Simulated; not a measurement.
# Cd5Se8Tl, a composed functional: a self-consistent calculation at fixed positions

Program: an electronic-structure code (development build), plane waves with its own PAW datasets. The cell is a known structure type with other elements put in, then strained and with its atoms displaced. It was generated, and needn't be a real material.

## Input

Lengths are in Å, energies in eV and positions fractional. Keys for the starting density, mixing and convergence are left out.

```yaml
crystal:
  lattice:
    - [0.004557, 3.750489, 0.008485]
    - [9.643562, -1.863308, -0.033631]
    - [2.312172, -0.018083, -9.133977]
  atoms:
    - { symbol: Cd, position: [0.131206, 0.305694, 0.500002] }
    - { symbol: Cd, position: [0.849564, 0.706101, 0.487621] }
    - { symbol: Cd, position: [0.731553, 0.576669, 0.854375] }
    - { symbol: Cd, position: [0.220607, 0.411717, 0.134908] }
    - { symbol: Se, position: [0.629425, 0.337595, 0.974445] }
    - { symbol: Se, position: [0.319623, 0.686738, 0.983881] }
    - { symbol: Se, position: [0.92346, 0.844853, 0.665024] }
    - { symbol: Se, position: [0.071624, 0.12011, 0.301643] }
    - { symbol: Cd, position: [0.492277, 0.01863, 0.502414] }
    - { symbol: Se, position: [0.325982, 0.527635, 0.654387] }
    - { symbol: Se, position: [0.797417, 0.499126, 0.350357] }
    - { symbol: Se, position: [0.648154, 0.151001, 0.682202] }
    - { symbol: Se, position: [0.433139, 0.856101, 0.31638] }
    - { symbol: Tl, position: [0.020754, 0.004972, 0.009682] }
kpoints:
  mp_grid: { grid: [5, 2, 2], shift: [0.0, 0.5, 0.0] }
magnetization:
  spin_polarized: false
scf:
  occupations: { method: fermi_dirac }
  lower_state_search: "off"
hamiltonian:
  pseudopotentials: { kind: paw }
  xc: { exchange: { slater: 0.45, rpbe: 0.55 }, correlation: lyp }
basis:
  ecutwfc: 420
```

## Result

- Free energy: -95439.5043 eV per cell, -6817.1075 eV per atom (its zero depends on the PAW datasets)
- Energy extrapolated to zero smearing: -95439.3180 eV per cell
- Valence electrons: 241
- k-points at the start of the run: 10
- Spin: not polarised

Electrons near each atom are the smooth valence density's integral over a sphere (radii in Å: Cd 1.40, Se 1.40, Tl 1.40). The spheres may overlap, only waves up to 11 Å⁻¹ are summed, and the values aren't ionic charges.

| Atom | Electrons |
|---|---|
| Cd 1 | 18.79 |
| Cd 2 | 19.02 |
| Cd 3 | 19.12 |
| Cd 4 | 18.79 |
| Se 5 | 15.18 |
| Se 6 | 14.97 |
| Se 7 | 15.09 |
| Se 8 | 14.97 |
| Cd 9 | 19.02 |
| Se 10 | 15.01 |
| Se 11 | 14.95 |
| Se 12 | 15.06 |
| Se 13 | 14.97 |
| Tl 14 | 11.13 |

Long-wave Fourier components of the smooth valence density, as its integral over the cell times exp(-iG·r), in electrons:

| h k l | d, Å | Re | Im |
|---|---|---|---|
| 0 1 0 | 9.344 | -20.0 | 2.03 |
| 0 0 1 | 9.127 | -33.3 | 1.79 |
| 0 1 1 | 7.530 | -40.2 | -9.52 |
| 0 1 -1 | 5.844 | -14.3 | 3.71 |
| 0 2 0 | 4.672 | 14.7 | -3.85 |
| 0 2 1 | 4.654 | 30.1 | -0.30 |
| 0 1 2 | 4.573 | -19.6 | -7.11 |
| 0 0 2 | 4.563 | 34.5 | 3.77 |
| 0 2 -1 | 3.794 | -17.4 | 10.3 |
| 0 2 2 | 3.765 | 0.79 | 7.56 |
| 0 1 -2 | 3.750 | 10.9 | 5.75 |
| 1 0 0 | 3.680 | 1.00 | 3.29 |
| 1 -1 0 | 3.675 | 11.5 | 0.47 |
| 1 -1 -1 | 3.474 | -10.3 | -3.71 |

This state isn't known to be the ground state.
